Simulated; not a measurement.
# Mg4Ni12C4, r2SCAN: a self-consistent calculation at fixed positions

Program: an electronic-structure code (development build), plane waves with its own PAW datasets. The cell is a crystal's, with a point defect. It was generated, and needn't be a real material.

## Input

Lengths are in Å, energies in eV and positions fractional. Keys for the starting density, mixing and convergence are left out.

```yaml
crystal:
  lattice:
    - [3.913736, -0.002896, -3.913909]
    - [-0.008909, 7.827918, -0.003116]
    - [3.920193, -0.006012, 3.920366]
  atoms:
    - { symbol: Mg, position: [0.010401, 0.996447, 0.993094] }
    - { symbol: Ni, position: [0.980789, 0.469452, 0.975516], spin: 2.0 }
    - { symbol: Mg, position: [0.49357, 0.994446, 0.497564] }
    - { symbol: Mg, position: [0.523351, 0.52137, 0.436253] }
    - { symbol: C, position: [0.999369, 0.246749, 0.510874] }
    - { symbol: C, position: [0.967836, 0.754262, 0.486051] }
    - { symbol: C, position: [0.530324, 0.255311, 0.049375] }
    - { symbol: C, position: [0.49414, 0.741192, 0.992705] }
    - { symbol: Ni, position: [0.205808, 0.254733, 0.727922], spin: 2.0 }
    - { symbol: Mg, position: [0.216182, 0.772673, 0.74565] }
    - { symbol: Ni, position: [0.762371, 0.238442, 0.278761], spin: 2.0 }
    - { symbol: Ni, position: [0.738954, 0.782994, 0.218715], spin: 2.0 }
    - { symbol: Ni, position: [0.024111, 0.991372, 0.532025], spin: 2.0 }
    - { symbol: Ni, position: [0.024495, 0.495109, 0.531151], spin: 2.0 }
    - { symbol: Ni, position: [0.475713, 0.9915, 0.016857], spin: 2.0 }
    - { symbol: Ni, position: [0.478141, 0.486417, 0.012729], spin: 2.0 }
    - { symbol: Ni, position: [0.276604, 0.255016, 0.216976], spin: 2.0 }
    - { symbol: Ni, position: [0.233146, 0.771031, 0.248476], spin: 2.0 }
    - { symbol: Ni, position: [0.758936, 0.264235, 0.734034], spin: 2.0 }
    - { symbol: Ni, position: [0.737318, 0.739816, 0.778975], spin: 2.0 }
kpoints:
  mp_grid: { grid: [3, 3, 3], shift: [0.0, 0.0, 0.0] }
magnetization:
  spin_polarized: true
scf:
  occupations: { method: fermi_dirac }
hamiltonian:
  pseudopotentials: { kind: paw }
  xc: r2scan
basis:
  ecutwfc: 500
```

## Result

- Free energy: -78851.6929 eV per cell, -3942.5846 eV per atom (its zero depends on the PAW datasets)
- Energy extrapolated to zero smearing: -78851.4735 eV per cell
- Valence electrons: 272
- k-points at the start of the run: 14
- Spin: collinear

Electrons near each atom are the smooth valence density's integral over a sphere (radii in Å: Mg 1.40, Ni 1.38, C 1.06). The spheres may overlap, only waves up to 11 Å⁻¹ are summed, and the values aren't ionic charges. The spin moments are the program's own, from other spheres that don't overlap.

| Atom | Electrons | Spin moment, μB |
|---|---|---|
| Mg 1 | 9.21 | 0.00 |
| Ni 2 | 17.33 | 1.08 |
| Mg 3 | 9.09 | 0.00 |
| Mg 4 | 9.04 | 0.00 |
| C 5 | 4.36 | 0.00 |
| C 6 | 3.90 | 0.01 |
| C 7 | 4.19 | 0.00 |
| C 8 | 4.08 | 0.01 |
| Ni 9 | 18.27 | 0.09 |
| Mg 10 | 9.73 | 0.00 |
| Ni 11 | 18.27 | 0.00 |
| Ni 12 | 18.14 | 0.03 |
| Ni 13 | 18.13 | 0.04 |
| Ni 14 | 17.90 | 0.19 |
| Ni 15 | 17.99 | 0.03 |
| Ni 16 | 18.06 | 0.07 |
| Ni 17 | 18.20 | 0.06 |
| Ni 18 | 17.97 | 0.01 |
| Ni 19 | 18.03 | 0.19 |
| Ni 20 | 18.09 | 0.04 |

Long-wave Fourier components of the smooth valence density, as its integral over the cell times exp(-iG·r), in electrons:

| h k l | d, Å | Re | Im |
|---|---|---|---|
| 0 1 0 | 7.828 | -2.88 | -9.98 |
| 0 0 1 | 5.544 | 11.1 | -5.41 |
| 1 0 0 | 5.535 | 12.7 | 2.39 |
| 0 1 -1 | 4.529 | -15.3 | 11.1 |
| 1 -1 0 | 4.522 | -0.01 | 1.66 |
| 0 1 1 | 4.520 | -0.17 | -2.49 |
| 1 1 0 | 4.517 | -13.0 | -10.6 |
| 1 0 -1 | 3.917 | -27.7 | -20.5 |
| 1 0 1 | 3.917 | -41.4 | 22.5 |
| 0 2 0 | 3.914 | -25.1 | 24.0 |
| 1 -1 1 | 3.506 | 1.28 | 2.51 |
| 1 1 -1 | 3.504 | -27.3 | 9.94 |
| 1 -1 -1 | 3.502 | 5.94 | -2.93 |
| 1 1 1 | 3.500 | -1.98 | -12.5 |

This state isn't known to be the ground state.
